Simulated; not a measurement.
# Pd2Si2Yb, PBE0: a self-consistent calculation at fixed positions

Program: an electronic-structure code (development build), plane waves with its own PAW datasets. The cell is a known structure type with other elements put in, at an estimated volume. It was generated, and needn't be a real material.

## Input

Lengths are in Å, energies in eV and positions fractional. Keys for the starting density, mixing and convergence are left out.

```yaml
crystal:
  lattice:
    - [0.0, 4.152878, 0.0]
    - [4.152878, 0.0, 0.0]
    - [2.076439, 2.076439, -4.991543]
  atoms:
    - { symbol: Pd, position: [0.75, 0.25, 0.5] }
    - { symbol: Pd, position: [0.25, 0.75, 0.5] }
    - { symbol: Si, position: [0.375, 0.375, 0.25] }
    - { symbol: Si, position: [0.625, 0.625, 0.75] }
    - { symbol: Yb, position: [0.0, 0.0, 0.0] }
kpoints:
  mp_grid: { grid: [3, 3, 2], shift: [0, 0, 0] }
magnetization:
  spin_polarized: false
scf:
  occupations: { method: methfessel_paxton, width: 0.1541 }
hamiltonian:
  pseudopotentials: { kind: paw }
  xc: pbe0
basis:
  ecutwfc: 420
```

## Result

The hybrid ran on the mesh above. Its free energy and density were then corrected to a 5×5×4 mesh, by adding the change that a PBE run showed between the two meshes.

- Free energy: -29018.2301 eV per cell, -5803.6460 eV per atom (its zero depends on the PAW datasets)
- Valence electrons: 68
- k-points at the start of the run: 8
- Spin: not polarised

Electrons near each atom are the smooth valence density's integral over a sphere (radii in Å: Pd 1.40, Si 1.40, Yb 1.40). The spheres may overlap, only waves up to 11 Å⁻¹ are summed, and the values aren't ionic charges.

| Atom | Electrons |
|---|---|
| Pd 1 | 17.64 |
| Pd 2 | 17.64 |
| Si 3 | 3.64 |
| Si 4 | 3.64 |
| Yb 5 | 22.09 |

Long-wave Fourier components of the smooth valence density, as its integral over the cell times exp(-iG·r), in electrons:

| h k l | d, Å | Re | Im |
|---|---|---|---|
| 0 0 1 | 4.992 | -9.99 | 0.00 |
| 0 1 0 | 3.834 | 16.1 | 0.00 |
| 0 1 1 | 3.834 | 16.1 | 0.00 |
| 1 0 0 | 3.834 | 16.1 | 0.00 |
| 1 0 1 | 3.834 | 16.1 | 0.00 |
| 1 1 1 | 2.937 | -4.69 | 0.00 |
| 1 -1 0 | 2.937 | -4.68 | 0.00 |
| 0 1 2 | 2.597 | 15.9 | 0.00 |
| 0 1 -1 | 2.597 | 15.9 | 0.00 |
| 1 0 2 | 2.597 | 15.9 | 0.00 |
| 1 0 -1 | 2.597 | 15.9 | 0.00 |
| 1 1 0 | 2.531 | 34.7 | 0.00 |
| 1 1 2 | 2.531 | 34.8 | 0.00 |
| 1 -1 1 | 2.531 | 34.7 | 0.00 |

This state isn't known to be the ground state.
